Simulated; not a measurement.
# GeCu2Se4Cd, PBE0: a self-consistent calculation at fixed positions

Program: an electronic-structure code (development build), plane waves with its own PAW datasets. The cell matches entry 1531472 of the Crystallography Open Database, at 1.042 times its volume per atom.

## Input

Lengths are in Å, energies in eV and positions fractional. Keys for the starting density, mixing and convergence are left out.

```yaml
crystal:
  lattice:
    - [0.0, 5.827589, 0.0]
    - [5.827589, 0.0, 0.0]
    - [2.913795, 2.913795, -5.602979]
  atoms:
    - { symbol: Ge, position: [0.5, 0.5, 0.0] }
    - { symbol: Cu, position: [0.25, 0.75, 0.5] }
    - { symbol: Cu, position: [0.75, 0.25, 0.5] }
    - { symbol: Se, position: [0.4042, 0.4042, 0.7326] }
    - { symbol: Se, position: [0.5958, 0.1368, 0.2674] }
    - { symbol: Se, position: [0.8632, 0.8632, 0.7326] }
    - { symbol: Se, position: [0.1368, 0.5958, 0.2674] }
    - { symbol: Cd, position: [0.0, 0.0, 0.0] }
kpoints:
  mp_grid: { grid: [2, 2, 2], shift: [0, 0, 0] }
magnetization:
  spin_polarized: false
scf:
  occupations: { method: methfessel_paxton, width: 0.0341 }
hamiltonian:
  pseudopotentials: { kind: paw }
  xc: pbe0
basis:
  ecutwfc: 420
```

## Result

The hybrid ran on the mesh above. Its free energy and density were then corrected to a 4×4×3 mesh, by adding the change that a PBE run showed between the two meshes.

- Free energy: -47687.3428 eV per cell, -5960.9179 eV per atom (its zero depends on the PAW datasets)
- Valence electrons: 136
- k-points at the start of the run: 4
- Spin: not polarised

Electrons near each atom are the smooth valence density's integral over a sphere (radii in Å: Ge 1.40, Cu 1.40, Se 1.40, Cd 1.40). The spheres may overlap, only waves up to 11 Å⁻¹ are summed, and the values aren't ionic charges.

| Atom | Electrons |
|---|---|
| Ge 1 | 12.96 |
| Cu 2 | 18.57 |
| Cu 3 | 18.57 |
| Se 4 | 15.12 |
| Se 5 | 15.12 |
| Se 6 | 15.12 |
| Se 7 | 15.12 |
| Cd 8 | 18.64 |

Long-wave Fourier components of the smooth valence density, as its integral over the cell times exp(-iG·r), in electrons:

| h k l | d, Å | Re | Im |
|---|---|---|---|
| 0 0 1 | 5.603 | -11.4 | 0.00 |
| 0 1 0 | 5.170 | 0.45 | 0.00 |
| 0 1 1 | 5.170 | 0.45 | 0.00 |
| 1 0 0 | 5.170 | 0.45 | 0.00 |
| 1 0 1 | 5.170 | 0.45 | 0.00 |
| 1 1 1 | 4.121 | -5.10 | 0.00 |
| 1 -1 0 | 4.121 | -5.10 | 0.00 |
| 1 1 2 | 3.320 | 54.8 | -45.3 |
| 1 1 0 | 3.320 | 54.8 | 45.3 |
| 1 -1 1 | 3.320 | 54.8 | 45.3 |
| 1 -1 -1 | 3.320 | 54.8 | -45.3 |
| 0 1 2 | 3.145 | 8.85 | 0.00 |
| 1 0 2 | 3.145 | 8.85 | 0.00 |
| 0 1 -1 | 3.145 | 8.85 | 0.00 |

This state isn't known to be the ground state.
